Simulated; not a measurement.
# Si2I2Tb, PBE +U: a self-consistent calculation at fixed positions

Program: an electronic-structure code (development build), plane waves with its own PAW datasets. The cell is a slab in vacuum. It was generated, and needn't be a real material.

## Input

Lengths are in Å, energies in eV and positions fractional. Keys for the starting density, mixing and convergence are left out.

```yaml
crystal:
  lattice:
    - [4.653521, 0.0, 0.0]
    - [0.160941, -4.708175, 0.0]
    - [0.0, 0.0, 21.71349794]
  atoms:
    - { symbol: Si, position: [0.460922, 0.548252, 0.46572606] }
    - { symbol: Si, position: [0.968888, 0.007979, 0.60853843] }
    - { symbol: I, position: [0.451812, 0.041254, 0.53425265] }
    - { symbol: I, position: [0.975818, 0.538836, 0.53525905] }
    - { symbol: Tb, position: [0.934133, 0.05737, 0.39146157] }
  symmetry: { detect: false, time_reversal: true }
kpoints:
  mp_grid: { grid: [4, 4, 1], shift: [0.0, 0.0, 0.0] }
magnetization:
  spin_polarized: true
scf:
  occupations: { method: fermi_dirac }
  lower_state_search: "off"
hamiltonian:
  pseudopotentials: { kind: paw }
  xc: pbe
  hubbard:
    projectors: all-electron-ortho-atomic
    sites: [{ species: Tb, l: f, u: 6.06, j: 0.68 }]
efield:
  axis: 3
  dipole_correction: true
basis:
  ecutwfc: 420
```

## Result

- Free energy: -26235.2755 eV per cell, -5247.0551 eV per atom (its zero depends on the PAW datasets)
- Energy extrapolated to zero smearing: -26235.2155 eV per cell
- Valence electrons: 61
- k-points at the start of the run: 10
- Spin: collinear
- Total spin moment of the cell: about 5.2 μB

Electrons near each atom are the smooth valence density's integral over a sphere (radii in Å: Si 1.40, I 1.40, Tb 1.40). The spheres may overlap, only waves up to 11 Å⁻¹ are summed, and the values aren't ionic charges. The spin moments are the program's own, from other spheres that don't overlap.

| Atom | Electrons | Spin moment, μB |
|---|---|---|
| Si 1 | 3.06 | 0.01 |
| Si 2 | 2.88 | 0.01 |
| I 3 | 15.17 | 0.00 |
| I 4 | 15.17 | 0.00 |
| Tb 5 | 16.78 | 5.05 |

Eigenvalues of the Hubbard occupation matrices (spin up; spin down):

- Tb 5 4f: 1.00 1.00 1.00 1.00 1.00 1.00 1.00; 0.00 0.00 0.00 0.00 0.00 0.98 0.99

Long-wave Fourier components of the smooth valence density, as its integral over the cell times exp(-iG·r), in electrons:

| h k l | d, Å | Re | Im |
|---|---|---|---|
| 0 0 1 | 21.713 | -54.2 | -2.89 |
| 0 0 2 | 10.857 | 37.1 | 1.95 |
| 0 0 3 | 7.238 | -17.6 | 4.28 |
| 0 0 4 | 5.428 | 3.04 | -14.2 |
| 0 1 0 | 4.708 | 13.9 | -4.82 |
| 1 0 0 | 4.651 | 13.9 | 3.87 |
| 0 1 1 | 4.601 | -13.3 | -3.26 |
| 0 1 -1 | 4.601 | -7.25 | 10.5 |
| 1 0 1 | 4.548 | -6.66 | -8.93 |
| 1 0 -1 | 4.548 | -14.1 | 3.95 |
| 0 0 5 | 4.343 | 3.24 | 24.2 |
| 0 1 2 | 4.319 | 5.96 | 9.76 |
| 0 1 -2 | 4.319 | -3.13 | -11.2 |
| 1 0 2 | 4.275 | -4.17 | 8.80 |

This state isn't known to be the ground state. An open f shell has many self-consistent states, and a run often ends in a higher one.
